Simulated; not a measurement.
# H2S4, r2SCAN: a self-consistent calculation at fixed positions

Program: an electronic-structure code (development build), plane waves with its own PAW datasets. The cell is a known structure type with other elements put in, at an estimated volume, with no exact symmetry. It was generated, and needn't be a real material.

## Input

Lengths are in Å, energies in eV and positions fractional. Keys for the starting density, mixing and convergence are left out.

```yaml
crystal:
  lattice:
    - [1.48398906, 2.58315413, -0.01925222]
    - [-1.486044, 2.58434063, -0.0044399]
    - [-0.05822626, -0.05376841, 11.75216564]
  atoms:
    - { symbol: H, position: [0.33356, 0.354851, 0.252309] }
    - { symbol: H, position: [0.665041, 0.670134, 0.752229] }
    - { symbol: S, position: [0.32614, 0.34903, 0.620273] }
    - { symbol: S, position: [0.6605, 0.674054, 0.121101] }
    - { symbol: S, position: [0.334025, 0.33746, 0.882415] }
    - { symbol: S, position: [0.68121, 0.655374, 0.381018] }
kpoints:
  mp_grid: { grid: [7, 7, 2], shift: [0.5, 0.0, 0.0] }
magnetization:
  spin_polarized: false
scf:
  occupations: { method: fermi_dirac }
  lower_state_search: "off"
hamiltonian:
  pseudopotentials: { kind: paw }
  xc: r2scan
basis:
  ecutwfc: 500
```

## Result

- Free energy: -3646.3935 eV per cell, -607.7323 eV per atom (its zero depends on the PAW datasets)
- Energy extrapolated to zero smearing: -3646.3084 eV per cell
- Valence electrons: 26
- k-points at the start of the run: 50
- Spin: not polarised

Electrons near each atom are the smooth valence density's integral over a sphere (radii in Å: H 0.66, S 1.32). The spheres may overlap, only waves up to 11 Å⁻¹ are summed, and the values aren't ionic charges.

| Atom | Electrons |
|---|---|
| H 1 | 0.41 |
| H 2 | 0.41 |
| S 3 | 4.85 |
| S 4 | 4.85 |
| S 5 | 4.86 |
| S 6 | 4.86 |

Long-wave Fourier components of the smooth valence density, as its integral over the cell times exp(-iG·r), in electrons:

| h k l | d, Å | Re | Im |
|---|---|---|---|
| 0 0 1 | 11.751 | 0.01 | -0.06 |
| 0 0 2 | 5.876 | -0.34 | 0.03 |
| 0 0 3 | 3.917 | 0.03 | 0.09 |
| 0 0 4 | 2.938 | -8.31 | 0.22 |
| 1 1 0 | 2.584 | -3.96 | 0.13 |
| 0 1 0 | 2.576 | -4.35 | 0.12 |
| 1 0 0 | 2.574 | -3.91 | 0.00 |
| 1 1 -1 | 2.528 | 3.37 | -0.07 |
| 1 0 -1 | 2.521 | -3.61 | -0.06 |
| 1 1 1 | 2.519 | -3.37 | 0.06 |
| 0 1 1 | 2.518 | 3.48 | -0.03 |
| 0 1 -1 | 2.514 | -3.06 | 0.04 |
| 1 0 1 | 2.507 | 3.15 | -0.08 |
| 1 1 -2 | 2.373 | 0.15 | 0.06 |

This state isn't known to be the ground state.
